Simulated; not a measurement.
# NiSeLi2CuClO2, a composed functional: a self-consistent calculation at fixed positions

Program: an electronic-structure code (development build), plane waves with its own PAW datasets. The cell is a stack of two films. It was generated, and needn't be a real material.

## Input

Lengths are in Å, energies in eV and positions fractional. Keys for the starting density, mixing and convergence are left out.

```yaml
crystal:
  lattice:
    - [3.448212, 0.000959, 0.00198]
    - [1.723275, -2.988523, 0.001287]
    - [0.006674, -0.001156, 11.616226]
  atoms:
    - { symbol: Ni, position: [0.350665, 0.353727, 0.08961], spin: 2.0 }
    - { symbol: Se, position: [0.679983, 0.695666, 0.135011], spin: 0.0 }
    - { symbol: Li, position: [0.978181, 0.161864, 0.494574], spin: 0.0 }
    - { symbol: Li, position: [0.332081, 0.461761, 0.834416], spin: 0.0 }
    - { symbol: Cu, position: [0.262246, 0.511616, 0.306224], spin: 1.0 }
    - { symbol: Cl, position: [0.719773, 0.806389, 0.665673], spin: 0.0 }
    - { symbol: O, position: [0.9796, 0.131365, 0.888867], spin: 0.0 }
    - { symbol: O, position: [0.294838, 0.510814, 0.442098], spin: 0.0 }
kpoints:
  mp_grid: { grid: [6, 6, 2], shift: [0.0, 0.0, 0.5] }
magnetization:
  spin_polarized: true
scf:
  occupations: { method: fermi_dirac, width: 0.0876 }
hamiltonian:
  pseudopotentials: { kind: paw }
  xc: { exchange: { rpw86: 0.68, slater: 0.32 }, correlation: lyp }
basis:
  ecutwfc: 420
```

## Result

- Free energy: -20503.7261 eV per cell, -2562.9658 eV per atom (its zero depends on the PAW datasets)
- Energy extrapolated to zero smearing: -20503.6405 eV per cell
- Valence electrons: 78
- k-points at the start of the run: 36
- Spin: collinear
- Total spin moment of the cell: about 1.6 μB

Electrons near each atom are the smooth valence density's integral over a sphere (radii in Å: Ni 1.38, Se 1.40, Li 1.40, Cu 1.40, Cl 1.28, O 0.95). The spheres may overlap, only waves up to 11 Å⁻¹ are summed, and the values aren't ionic charges. The spin moments are the program's own, from other spheres that don't overlap.

| Atom | Electrons | Spin moment, μB |
|---|---|---|
| Ni 1 | 18.55 | 0.11 |
| Se 2 | 15.89 | 0.03 |
| Li 3 | 2.91 | 0.00 |
| Li 4 | 2.93 | 0.00 |
| Cu 5 | 19.44 | 0.06 |
| Cl 6 | 6.05 | 0.28 |
| O 7 | 5.32 | 0.81 |
| O 8 | 5.75 | 0.07 |

Long-wave Fourier components of the smooth valence density, as its integral over the cell times exp(-iG·r), in electrons:

| h k l | d, Å | Re | Im |
|---|---|---|---|
| 0 0 1 | 11.616 | 12.9 | -28.5 |
| 0 0 2 | 5.808 | -4.36 | -11.1 |
| 0 0 3 | 3.872 | -2.71 | -14.2 |
| 0 1 0 | 2.989 | -27.3 | -1.16 |
| 1 0 0 | 2.988 | -10.4 | -17.2 |
| 1 1 0 | 2.986 | -6.25 | 22.0 |
| 0 0 4 | 2.904 | -21.1 | -14.3 |
| 0 1 1 | 2.895 | 2.11 | 17.5 |
| 0 1 -1 | 2.895 | -2.97 | -28.8 |
| 1 0 1 | 2.894 | -22.0 | 14.3 |
| 1 1 1 | 2.893 | 8.59 | 1.91 |
| 1 0 -1 | 2.893 | 8.32 | -6.61 |
| 1 1 -1 | 2.891 | -22.7 | -7.76 |
| 0 1 2 | 2.658 | 11.1 | -9.91 |

This state isn't known to be the ground state.
